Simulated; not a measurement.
# F6PdZn, PBEsol +U: a self-consistent calculation at fixed positions

Program: an electronic-structure code (development build), plane waves with its own PAW datasets. The cell is strained, with displaced atoms. It was generated, and needn't be a real material.

## Input

Lengths are in Å, energies in eV and positions fractional. Keys for the starting density, mixing and convergence are left out.

```yaml
crystal:
  lattice:
    - [2.423914, 4.414452, -0.017391]
    - [-2.522618, 4.471439, -0.080743]
    - [0.091305, -3.014196, 4.772018]
  atoms:
    - { symbol: F, position: [0.239758, 0.620147, 0.772997] }
    - { symbol: F, position: [0.912601, 0.241477, 0.774589] }
    - { symbol: F, position: [0.644412, 0.900283, 0.777057] }
    - { symbol: F, position: [0.767374, 0.373383, 0.231213] }
    - { symbol: F, position: [0.090378, 0.759462, 0.237355] }
    - { symbol: F, position: [0.378672, 0.091118, 0.220799] }
    - { symbol: Pd, position: [0.002825, 0.996848, 0.991157] }
    - { symbol: Zn, position: [0.497215, 0.504849, 0.497524] }
kpoints:
  mp_grid: { grid: [5, 4, 4], shift: [0.5, 0.5, 0.5] }
magnetization:
  spin_polarized: true
scf:
  occupations: { method: fermi_dirac }
hamiltonian:
  pseudopotentials: { kind: paw }
  xc: pbesol
  hubbard:
    projectors: all-electron-ortho-atomic
    sites:
      - { species: Pd, l: d, u_eff: 3.45 }
      - { species: F, l: p, u_eff: 0.0 }
    v: [{ species: [Pd, F], l: [d, p], v: 0.84, r_cut: 2.178 }]
basis:
  ecutwfc: 420
```

## Result

- Free energy: -14984.9829 eV per cell, -1873.1229 eV per atom (its zero depends on the PAW datasets)
- Energy extrapolated to zero smearing: -14984.9829 eV per cell
- Valence electrons: 72
- k-points at the start of the run: 40
- Spin: collinear, with every site's spin moment under 0.01 μB

Electrons near each atom are the smooth valence density's integral over a sphere (radii in Å: F 0.96, Pd 1.40, Zn 1.40). The spheres may overlap, only waves up to 11 Å⁻¹ are summed, and the values aren't ionic charges.

| Atom | Electrons |
|---|---|
| F 1 | 6.73 |
| F 2 | 6.66 |
| F 3 | 6.74 |
| F 4 | 6.71 |
| F 5 | 6.63 |
| F 6 | 6.69 |
| Pd 7 | 18.49 |
| Zn 8 | 11.02 |

Long-wave Fourier components of the smooth valence density, as its integral over the cell times exp(-iG·r), in electrons:

| h k l | d, Å | Re | Im |
|---|---|---|---|
| 0 0 1 | 4.737 | 9.96 | 0.53 |
| 1 1 -1 | 4.266 | 6.29 | -0.62 |
| 0 1 0 | 4.132 | 6.24 | 0.65 |
| 1 0 0 | 4.111 | 7.41 | 0.06 |
| 0 1 -1 | 3.772 | 25.9 | -0.89 |
| 1 1 0 | 3.730 | 24.9 | 0.34 |
| 1 0 -1 | 3.649 | 24.8 | -1.17 |
| 1 1 -2 | 2.804 | 16.8 | -2.74 |
| 1 0 1 | 2.749 | 15.6 | 1.09 |
| 0 1 1 | 2.712 | 16.1 | 0.06 |
| 1 2 -1 | 2.566 | 3.21 | -0.88 |
| 2 1 -1 | 2.516 | 2.69 | 0.18 |
| 1 -1 0 | 2.472 | 3.89 | 0.48 |
| 0 1 -2 | 2.417 | 1.92 | -0.29 |

This state isn't known to be the ground state.
